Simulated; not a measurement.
# In4O12B4, PBE: a self-consistent calculation at fixed positions

Program: an electronic-structure code (development build), plane waves with its own PAW datasets. The cell is a slab in vacuum. It was generated, and needn't be a real material.

## Input

Lengths are in Å, energies in eV and positions fractional. Keys for the starting density, mixing and convergence are left out.

```yaml
crystal:
  lattice:
    - [4.813191, 0.0, 0.0]
    - [2.435863, -4.217691, 0.0]
    - [0.0, 0.0, 20.224455]
  atoms:
    - { symbol: In, position: [0.842286, 0.878043, 0.098867] }
    - { symbol: In, position: [0.490378, 0.561694, 0.352379] }
    - { symbol: In, position: [0.164345, 0.235776, 0.226364] }
    - { symbol: In, position: [0.828562, 0.915835, 0.477799] }
    - { symbol: O, position: [0.510624, 0.905239, 0.032365] }
    - { symbol: O, position: [0.110738, 0.599936, 0.284074] }
    - { symbol: O, position: [0.898645, 0.224792, 0.036417] }
    - { symbol: O, position: [0.559943, 0.904404, 0.293811] }
    - { symbol: O, position: [0.209185, 0.482136, 0.032953] }
    - { symbol: O, position: [0.850628, 0.160723, 0.287997] }
    - { symbol: O, position: [0.21786, 0.848142, 0.161071] }
    - { symbol: O, position: [0.874878, 0.506548, 0.4153] }
    - { symbol: O, position: [0.795477, 0.574493, 0.158697] }
    - { symbol: O, position: [0.427073, 0.225751, 0.416991] }
    - { symbol: O, position: [0.539278, 0.253746, 0.158051] }
    - { symbol: O, position: [0.147429, 0.967517, 0.417496] }
    - { symbol: B, position: [0.201423, 0.193963, 0.02795] }
    - { symbol: B, position: [0.837282, 0.914634, 0.288811] }
    - { symbol: B, position: [0.546765, 0.545721, 0.161139] }
    - { symbol: B, position: [0.155008, 0.232786, 0.413488] }
kpoints:
  mp_grid: { grid: [4, 4, 1], shift: [0.5, 0.0, 0.0] }
magnetization:
  spin_polarized: false
scf:
  occupations: { method: fermi_dirac }
  lower_state_search: "off"
hamiltonian:
  pseudopotentials: { kind: paw }
  xc: pbe
basis:
  ecutwfc: 420
```

## Result

- Free energy: -29827.2523 eV per cell, -1491.3626 eV per atom (its zero depends on the PAW datasets)
- Energy extrapolated to zero smearing: -29827.1400 eV per cell
- Valence electrons: 136
- k-points at the start of the run: 8
- Spin: not polarised

Electrons near each atom are the smooth valence density's integral over a sphere (radii in Å: In 1.40, O 0.95, B 1.15). The spheres may overlap, only waves up to 11 Å⁻¹ are summed, and the values aren't ionic charges.

| Atom | Electrons |
|---|---|
| In 1 | 11.79 |
| In 2 | 11.43 |
| In 3 | 11.58 |
| In 4 | 11.47 |
| O 5 | 5.69 |
| O 6 | 5.86 |
| O 7 | 5.68 |
| O 8 | 5.89 |
| O 9 | 5.62 |
| O 10 | 6.03 |
| O 11 | 5.76 |
| O 12 | 5.91 |
| O 13 | 6.03 |
| O 14 | 5.96 |
| O 15 | 5.83 |
| O 16 | 5.96 |
| B 17 | 4.73 |
| B 18 | 5.87 |
| B 19 | 5.03 |
| B 20 | 6.18 |

Long-wave Fourier components of the smooth valence density, as the integral over the cell of the density times exp(-iG·r), in electrons:

| h k l | d, Å | Re | Im |
|---|---|---|---|
| 0 0 1 | 20.224 | 0.65 | -84.6 |
| 0 0 2 | 10.112 | 2.78 | 0.50 |
| 0 0 3 | 6.742 | 1.75 | -28.2 |
| 0 0 4 | 5.056 | 1.84 | 0.66 |
| 0 1 0 | 4.218 | 9.50 | -0.14 |
| 1 1 0 | 4.193 | -6.13 | 7.29 |
| 1 0 0 | 4.168 | 7.88 | 6.04 |
| 0 1 1 | 4.129 | -2.46 | -2.81 |
| 0 1 -1 | 4.129 | 1.01 | -1.25 |
| 1 1 1 | 4.106 | -5.21 | -0.01 |
| 1 1 -1 | 4.106 | -5.01 | -3.96 |
| 1 0 1 | 4.082 | 1.37 | -4.66 |
| 1 0 -1 | 4.082 | 1.21 | -0.06 |
| 0 0 5 | 4.045 | 3.20 | -16.5 |

This state isn't known to be the ground state.
